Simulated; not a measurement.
# MgF6Cs2Bi, BLYP: a self-consistent calculation at fixed positions

Program: an electronic-structure code (development build), plane waves with its own PAW datasets. The cell is a known structure type with other elements put in, then strained and with its atoms displaced. It was generated, and needn't be a real material.

## Input

Lengths are in Å, energies in eV and positions fractional. Keys for the starting density, mixing and convergence are left out.

```yaml
crystal:
  lattice:
    - [0.15371, 4.587226, 4.607841]
    - [4.639857, 0.172466, 4.589085]
    - [4.803688, 4.732302, 0.008635]
  atoms:
    - { symbol: Mg, position: [0.998984, 0.019689, 0.008719] }
    - { symbol: F, position: [0.811678, 0.213407, 0.20055] }
    - { symbol: F, position: [0.232569, 0.797196, 0.177839] }
    - { symbol: F, position: [0.21108, 0.828311, 0.772922] }
    - { symbol: F, position: [0.770561, 0.21294, 0.787591] }
    - { symbol: F, position: [0.222864, 0.192334, 0.816793] }
    - { symbol: F, position: [0.768696, 0.814504, 0.20436] }
    - { symbol: Cs, position: [0.271009, 0.250949, 0.245301] }
    - { symbol: Cs, position: [0.763325, 0.758856, 0.76094] }
    - { symbol: Bi, position: [0.466608, 0.502228, 0.511734] }
kpoints:
  mp_grid: { grid: [4, 4, 4], shift: [0.5, 0.0, 0.5] }
magnetization:
  spin_polarized: false
scf:
  occupations: { method: fermi_dirac }
  lower_state_search: "off"
hamiltonian:
  pseudopotentials: { kind: paw }
  xc: blyp
basis:
  ecutwfc: 420
```

## Result

- Free energy: -30604.7088 eV per cell, -3060.4709 eV per atom (its zero depends on the PAW datasets)
- Energy extrapolated to zero smearing: -30604.6158 eV per cell
- Valence electrons: 85
- k-points at the start of the run: 32
- Spin: not polarised

Electrons near each atom are the smooth valence density's integral over a sphere (radii in Å: Mg 1.40, F 0.96, Cs 1.40, Bi 1.40). The spheres may overlap, only waves up to 11 Å⁻¹ are summed, and the values aren't ionic charges.

| Atom | Electrons |
|---|---|
| Mg 1 | 10.69 |
| F 2 | 6.73 |
| F 3 | 6.71 |
| F 4 | 6.68 |
| F 5 | 6.67 |
| F 6 | 6.71 |
| F 7 | 6.68 |
| Cs 8 | 6.69 |
| Cs 9 | 6.69 |
| Bi 10 | 12.42 |

Long-wave Fourier components of the smooth valence density, as its integral over the cell times exp(-iG·r), in electrons:

| h k l | d, Å | Re | Im |
|---|---|---|---|
| 1 1 1 | 5.443 | 4.73 | -3.13 |
| 0 0 1 | 5.429 | 9.54 | 0.79 |
| 1 0 0 | 5.207 | 4.61 | -2.52 |
| 0 1 0 | 5.178 | 10.3 | -1.68 |
| 0 1 1 | 4.637 | 22.9 | -1.49 |
| 1 1 0 | 4.594 | 22.3 | -0.54 |
| 1 0 1 | 4.565 | 22.2 | 0.94 |
| 1 1 2 | 3.371 | 14.5 | -5.42 |
| 1 0 -1 | 3.268 | 13.6 | 1.46 |
| 1 2 1 | 3.259 | 15.0 | 1.00 |
| 2 1 1 | 3.248 | 11.3 | -2.72 |
| 0 1 -1 | 3.228 | 15.9 | -1.56 |
| 1 -1 0 | 3.147 | 13.2 | 2.01 |
| 0 1 2 | 2.845 | -1.32 | -0.39 |

This state isn't known to be the ground state.
